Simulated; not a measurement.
# V2Cl6, a composed functional: a self-consistent calculation at fixed positions

Program: an electronic-structure code (development build), plane waves with its own PAW datasets. The cell is strained, with displaced atoms. It was generated, and needn't be a real material.

## Input

Lengths are in Å, energies in eV and positions fractional. Keys for the starting density, mixing and convergence are left out.

```yaml
crystal:
  lattice:
    - [3.087184, 5.37849, -0.045874]
    - [-2.891486, 5.265504, -0.077656]
    - [-2.926164, 1.648935, 5.706974]
  atoms:
    - { symbol: V, position: [0.331557, 0.328349, 0.997378] }
    - { symbol: V, position: [0.642784, 0.69933, 0.990906] }
    - { symbol: Cl, position: [0.091989, 0.171404, 0.221068] }
    - { symbol: Cl, position: [0.746679, 0.836456, 0.245518] }
    - { symbol: Cl, position: [0.390848, 0.50714, 0.237238] }
    - { symbol: Cl, position: [0.932595, 0.823731, 0.747298] }
    - { symbol: Cl, position: [0.264395, 0.130065, 0.763315] }
    - { symbol: Cl, position: [0.594014, 0.497561, 0.771131] }
kpoints:
  mp_grid: { grid: [4, 4, 3], shift: [0.0, 0.0, 0.0] }
magnetization:
  spin_polarized: false
scf:
  occupations: { method: tetrahedron }
  lower_state_search: "off"
hamiltonian:
  pseudopotentials: { kind: paw }
  xc:
    exchange: { pbe: { weight: 1.0, kappa: 0.468, mu: 0.1533 } }
    correlation: lyp
basis:
  ecutwfc: 420
```

## Result

- Free energy: -12168.1740 eV per cell, -1521.0217 eV per atom (its zero depends on the PAW datasets)
- Valence electrons: 68
- k-points at the start of the run: 26
- Spin: not polarised

Electrons near each atom are the smooth valence density's integral over a sphere (radii in Å: V 1.40, Cl 1.28). The spheres may overlap, only waves up to 11 Å⁻¹ are summed, and the values aren't ionic charges.

| Atom | Electrons |
|---|---|
| V 1 | 12.03 |
| V 2 | 12.09 |
| Cl 3 | 6.17 |
| Cl 4 | 6.19 |
| Cl 5 | 6.16 |
| Cl 6 | 6.15 |
| Cl 7 | 6.25 |
| Cl 8 | 6.19 |

Long-wave Fourier components of the smooth valence density, as the integral over the cell of the density times exp(-iG·r), in electrons:

| h k l | d, Å | Re | Im |
|---|---|---|---|
| 0 0 1 | 5.742 | 25.0 | 0.83 |
| 1 1 0 | 5.116 | -11.9 | -0.24 |
| 1 0 0 | 5.059 | -11.7 | -2.09 |
| 0 1 1 | 4.887 | -9.69 | 0.10 |
| 1 0 -1 | 4.514 | -10.5 | -1.04 |
| 1 1 1 | 4.478 | -8.95 | -0.42 |
| 0 1 0 | 4.448 | -7.31 | 1.59 |
| 1 1 -1 | 3.386 | -10.7 | -1.58 |
| 1 0 1 | 3.338 | -10.8 | -1.89 |
| 0 1 2 | 3.264 | -8.30 | -1.61 |
| 2 1 0 | 3.100 | 7.24 | 1.50 |
| 1 2 1 | 3.000 | 5.73 | -1.46 |
| 1 -1 -1 | 2.988 | 4.97 | 2.98 |
| 1 0 -2 | 2.890 | -7.76 | 1.94 |

This state isn't known to be the ground state.
